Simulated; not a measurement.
# SnLiAu2, r2SCAN: a self-consistent calculation at fixed positions

Program: an electronic-structure code (development build), plane waves with its own PAW datasets. The cell is a known structure type with other elements put in, then strained and with its atoms displaced. It was generated, and needn't be a real material.

## Input

Lengths are in Å, energies in eV and positions fractional. Keys for the starting density, mixing and convergence are left out.

```yaml
crystal:
  lattice:
    - [0.092931, 3.245755, 3.307251]
    - [3.226901, 0.097762, 3.302421]
    - [3.356067, 3.37009, -0.031404]
  atoms:
    - { symbol: Sn, position: [0.010008, 0.002605, 0.995121] }
    - { symbol: Li, position: [0.44691, 0.541149, 0.489028] }
    - { symbol: Au, position: [0.198598, 0.300647, 0.262171] }
    - { symbol: Au, position: [0.791703, 0.718667, 0.760628] }
kpoints:
  mp_grid: { grid: [5, 5, 5], shift: [0.5, 0.5, 0.0] }
magnetization:
  spin_polarized: false
scf:
  occupations: { method: fermi_dirac, width: 0.0234 }
  lower_state_search: "off"
hamiltonian:
  pseudopotentials: { kind: paw }
  xc: r2scan
basis:
  ecutwfc: 500
```

## Result

- Free energy: -32571.8498 eV per cell, -8142.9624 eV per atom (its zero depends on the PAW datasets)
- Energy extrapolated to zero smearing: -32571.8491 eV per cell
- Valence electrons: 55
- k-points at the start of the run: 63
- Spin: not polarised

Electrons near each atom are the smooth valence density's integral over a sphere (radii in Å: Sn 1.40, Li 1.40, Au 1.40). The spheres may overlap, only waves up to 11 Å⁻¹ are summed, and the values aren't ionic charges.

| Atom | Electrons |
|---|---|
| Sn 1 | 12.36 |
| Li 2 | 2.88 |
| Au 3 | 17.95 |
| Au 4 | 17.95 |

Long-wave Fourier components of the smooth valence density, as its integral over the cell times exp(-iG·r), in electrons:

| h k l | d, Å | Re | Im |
|---|---|---|---|
| 0 0 1 | 3.891 | 7.57 | 0.15 |
| 1 1 1 | 3.842 | 6.82 | -0.71 |
| 1 0 0 | 3.696 | 15.5 | -1.05 |
| 0 1 0 | 3.688 | 0.52 | 0.80 |
| 1 1 0 | 3.320 | -14.7 | 0.23 |
| 1 0 1 | 3.253 | -13.6 | 1.51 |
| 0 1 1 | 3.239 | -13.4 | 2.95 |
| 1 1 2 | 2.378 | 26.0 | -2.93 |
| 0 1 -1 | 2.333 | 25.0 | -0.62 |
| 1 0 -1 | 2.331 | 24.7 | 1.56 |
| 2 1 1 | 2.315 | 24.2 | -1.17 |
| 1 2 1 | 2.306 | 24.6 | -3.35 |
| 1 -1 0 | 2.221 | 21.3 | 1.88 |
| 1 1 -1 | 2.017 | 4.32 | -0.57 |

This state isn't known to be the ground state.
